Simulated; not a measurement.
# Ge2Ho2Lu2, r2SCAN: a self-consistent calculation at fixed positions

Program: an electronic-structure code (development build), plane waves with its own PAW datasets. The cell is a known structure type with other elements put in, at an estimated volume. It was generated, and needn't be a real material.

## Input

Lengths are in Å, energies in eV and positions fractional. Keys for the starting density, mixing and convergence are left out.

```yaml
crystal:
  lattice:
    - [4.261521, 0.0, 0.0]
    - [0.0, 4.261521, 0.0]
    - [0.0, 0.0, 8.020999]
  atoms:
    - { symbol: Ge, position: [0.25, 0.25, 0.253] }
    - { symbol: Ge, position: [0.75, 0.75, 0.747] }
    - { symbol: Ho, position: [0.25, 0.25, 0.658] }
    - { symbol: Ho, position: [0.75, 0.75, 0.342] }
    - { symbol: Lu, position: [0.75, 0.25, 0.0] }
    - { symbol: Lu, position: [0.25, 0.75, 0.0] }
kpoints:
  mp_grid: { grid: [4, 4, 3], shift: [0.5, 0.5, 0.5] }
magnetization:
  spin_polarized: false
scf:
  occupations: { method: cold, width: 0.1087 }
  lower_state_search: "off"
hamiltonian:
  pseudopotentials: { kind: paw }
  xc: r2scan
basis:
  ecutwfc: 500
```

## Result

- Free energy: -60752.0045 eV per cell, -10125.3341 eV per atom (its zero depends on the PAW datasets)
- Energy extrapolated to zero smearing: -60751.9984 eV per cell
- Valence electrons: 120
- k-points at the start of the run: 6
- Spin: not polarised

Electrons near each atom are the smooth valence density's integral over a sphere (radii in Å: Ge 1.40, Ho 1.40, Lu 1.40). The spheres may overlap, only waves up to 11 Å⁻¹ are summed, and the values aren't ionic charges.

| Atom | Electrons |
|---|---|
| Ge 1 | 13.14 |
| Ge 2 | 13.14 |
| Ho 3 | 18.89 |
| Ho 4 | 18.89 |
| Lu 5 | 23.01 |
| Lu 6 | 23.01 |

Long-wave Fourier components of the smooth valence density, as its integral over the cell times exp(-iG·r), in electrons:

| h k l | d, Å | Re | Im |
|---|---|---|---|
| 0 0 1 | 8.021 | 25.2 | 0.00 |
| 0 0 2 | 4.011 | 3.99 | 0.00 |
| 0 1 1 | 3.763 | 4.06 | 0.00 |
| 0 1 -1 | 3.763 | -4.06 | 0.00 |
| 1 0 1 | 3.763 | 4.06 | 0.00 |
| 1 0 -1 | 3.763 | -4.06 | 0.00 |
| 1 1 0 | 3.013 | -12.4 | 0.00 |
| 1 -1 0 | 3.013 | 12.4 | 0.00 |
| 0 1 2 | 2.921 | -23.5 | 0.00 |
| 0 1 -2 | 2.921 | 23.5 | 0.00 |
| 1 0 2 | 2.921 | -23.5 | 0.00 |
| 1 0 -2 | 2.921 | 23.5 | 0.00 |
| 1 1 1 | 2.821 | 47.5 | 0.00 |
| 1 1 -1 | 2.821 | 47.5 | 0.00 |

A later search on this cell and these settings reached a state 84 meV per atom lower, so the state above isn't the ground state.
